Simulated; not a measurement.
# BaS, a composed functional: a self-consistent calculation at fixed positions

Program: an electronic-structure code (development build), plane waves with its own PAW datasets. The cell is a known structure type with other elements put in, at an estimated volume, with no exact symmetry. It was generated, and needn't be a real material.

## Input

Lengths are in Å, energies in eV and positions fractional. Keys for the starting density, mixing and convergence are left out.

```yaml
crystal:
  lattice:
    - [-0.00372203, 3.4107169, 3.42008743]
    - [3.33797215, 0.07157859, 3.34478782]
    - [3.29924733, 3.29669246, 0.1103024]
  atoms:
    - { symbol: Ba, position: [0.98772, 0.011357, 0.991677] }
    - { symbol: S, position: [0.494213, 0.494701, 0.518323] }
kpoints:
  mp_grid: { grid: [5, 5, 5], shift: [0.5, 0.0, 0.0] }
magnetization:
  spin_polarized: false
scf:
  occupations: { method: fermi_dirac, width: 0.063 }
  lower_state_search: "off"
hamiltonian:
  pseudopotentials: { kind: paw }
  xc: { exchange: { pbe: 0.41, rpw86: 0.59 }, correlation: vwn5 }
basis:
  ecutwfc: 420
```

## Result

- Free energy: -6979.3993 eV per cell, -3489.6997 eV per atom (its zero depends on the PAW datasets)
- Energy extrapolated to zero smearing: -6979.3993 eV per cell
- Valence electrons: 16
- k-points at the start of the run: 63
- Spin: not polarised

Electrons near each atom are the smooth valence density's integral over a sphere (radii in Å: Ba 1.40, S 1.32). The spheres may overlap, only waves up to 11 Å⁻¹ are summed, and the values aren't ionic charges.

| Atom | Electrons |
|---|---|
| Ba 1 | 7.32 |
| S 2 | 5.33 |

Long-wave Fourier components of the smooth valence density, as its integral over the cell times exp(-iG·r), in electrons:

| h k l | d, Å | Re | Im |
|---|---|---|---|
| 1 0 0 | 3.909 | 1.07 | 0.25 |
| 1 1 1 | 3.903 | 1.08 | 0.47 |
| 0 1 0 | 3.793 | 1.04 | -0.48 |
| 0 0 1 | 3.734 | 1.06 | 0.69 |
| 1 1 0 | 3.323 | 7.34 | 0.25 |
| 0 1 1 | 3.320 | 7.33 | -0.35 |
| 1 0 1 | 3.314 | 7.27 | 0.26 |
| 2 1 1 | 2.415 | 3.65 | 0.26 |
| 1 2 1 | 2.362 | 3.43 | -0.04 |
| 1 -1 0 | 2.361 | 3.40 | 0.29 |
| 1 0 -1 | 2.336 | 3.29 | 0.26 |
| 1 1 2 | 2.330 | 3.24 | -0.03 |
| 0 1 -1 | 2.284 | 3.03 | -0.01 |
| 2 2 1 | 2.038 | 0.30 | 0.05 |

This state isn't known to be the ground state.
